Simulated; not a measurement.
# Ba3Re3Na3, r2SCAN +U: a self-consistent calculation at fixed positions

Program: an electronic-structure code (development build), plane waves with its own PAW datasets. The cell is a known structure type with other elements put in, at an estimated volume. It was generated, and needn't be a real material.

## Input

Lengths are in Å, energies in eV and positions fractional. Keys for the starting density, mixing and convergence are left out.

```yaml
crystal:
  lattice:
    - [4.0633318, 7.03789324, 0.0]
    - [-4.0633318, 7.03789324, 0.0]
    - [0.0, 0.0, 4.81583605]
  atoms:
    - { symbol: Ba, position: [0.4195, 0.5805, 0.0] }
    - { symbol: Ba, position: [0.5805, 0.0, 0.0] }
    - { symbol: Ba, position: [0.0, 0.4195, 0.0] }
    - { symbol: Re, position: [0.0, 0.0, 0.0] }
    - { symbol: Na, position: [0.241, 0.0, 0.5] }
    - { symbol: Na, position: [0.0, 0.759, 0.5] }
    - { symbol: Na, position: [0.759, 0.241, 0.5] }
    - { symbol: Re, position: [0.6667, 0.6666, 0.5] }
    - { symbol: Re, position: [0.3333, 0.3334, 0.5] }
kpoints:
  mp_grid: { grid: [3, 3, 4], shift: [0.0, 0.0, 0.0] }
magnetization:
  spin_polarized: false
scf:
  occupations: { method: fermi_dirac }
  lower_state_search: "off"
hamiltonian:
  pseudopotentials: { kind: paw }
  xc: r2scan
  hubbard:
    projectors: all-electron-ortho-atomic
    sites: [{ species: Re, l: d, u: 2.24, j: 0.52 }]
basis:
  ecutwfc: 500
```

## Result

- Free energy: -54981.8883 eV per cell, -6109.0987 eV per atom (its zero depends on the PAW datasets)
- Energy extrapolated to zero smearing: -54981.6416 eV per cell
- Valence electrons: 102
- k-points at the start of the run: 12
- Spin: not polarised

Electrons near each atom are the smooth valence density's integral over a sphere (radii in Å: Ba 1.40, Re 1.40, Na 1.40). The spheres may overlap, only waves up to 11 Å⁻¹ are summed, and the values aren't ionic charges.

| Atom | Electrons |
|---|---|
| Ba 1 | 7.41 |
| Ba 2 | 7.40 |
| Ba 3 | 7.41 |
| Re 4 | 13.36 |
| Na 5 | 8.37 |
| Na 6 | 8.37 |
| Na 7 | 8.37 |
| Re 8 | 13.39 |
| Re 9 | 13.39 |

Eigenvalues of the Hubbard occupation matrices (for one spin):

- Re 4 5d: 0.14 0.66 0.67 0.92 0.92
- Re 8 5d: 0.30 0.63 0.63 0.91 0.91
- Re 9 5d: 0.30 0.63 0.63 0.91 0.91

Long-wave Fourier components of the smooth valence density, as its integral over the cell times exp(-iG·r), in electrons:

| h k l | d, Å | Re | Im |
|---|---|---|---|
| 0 1 0 | 7.038 | 3.28 | 0.00 |
| 1 0 0 | 7.038 | 3.30 | 0.00 |
| 1 1 0 | 7.038 | 3.30 | 0.00 |
| 0 0 1 | 4.816 | -16.4 | 0.00 |
| 1 2 0 | 4.063 | 19.2 | -4.39 |
| 1 -1 0 | 4.063 | 19.2 | -4.39 |
| 2 1 0 | 4.063 | 19.2 | 4.39 |
| 0 1 1 | 3.974 | 9.18 | 0.00 |
| 0 1 -1 | 3.974 | 9.18 | 0.00 |
| 1 0 1 | 3.974 | 9.17 | 0.00 |
| 1 0 -1 | 3.974 | 9.17 | 0.00 |
| 1 1 1 | 3.974 | 9.17 | 0.00 |
| 1 1 -1 | 3.974 | 9.17 | 0.00 |
| 0 2 0 | 3.519 | 2.12 | 0.00 |

A later search on this cell and these settings reached a state 56 meV per atom lower, so the state above isn't the ground state.
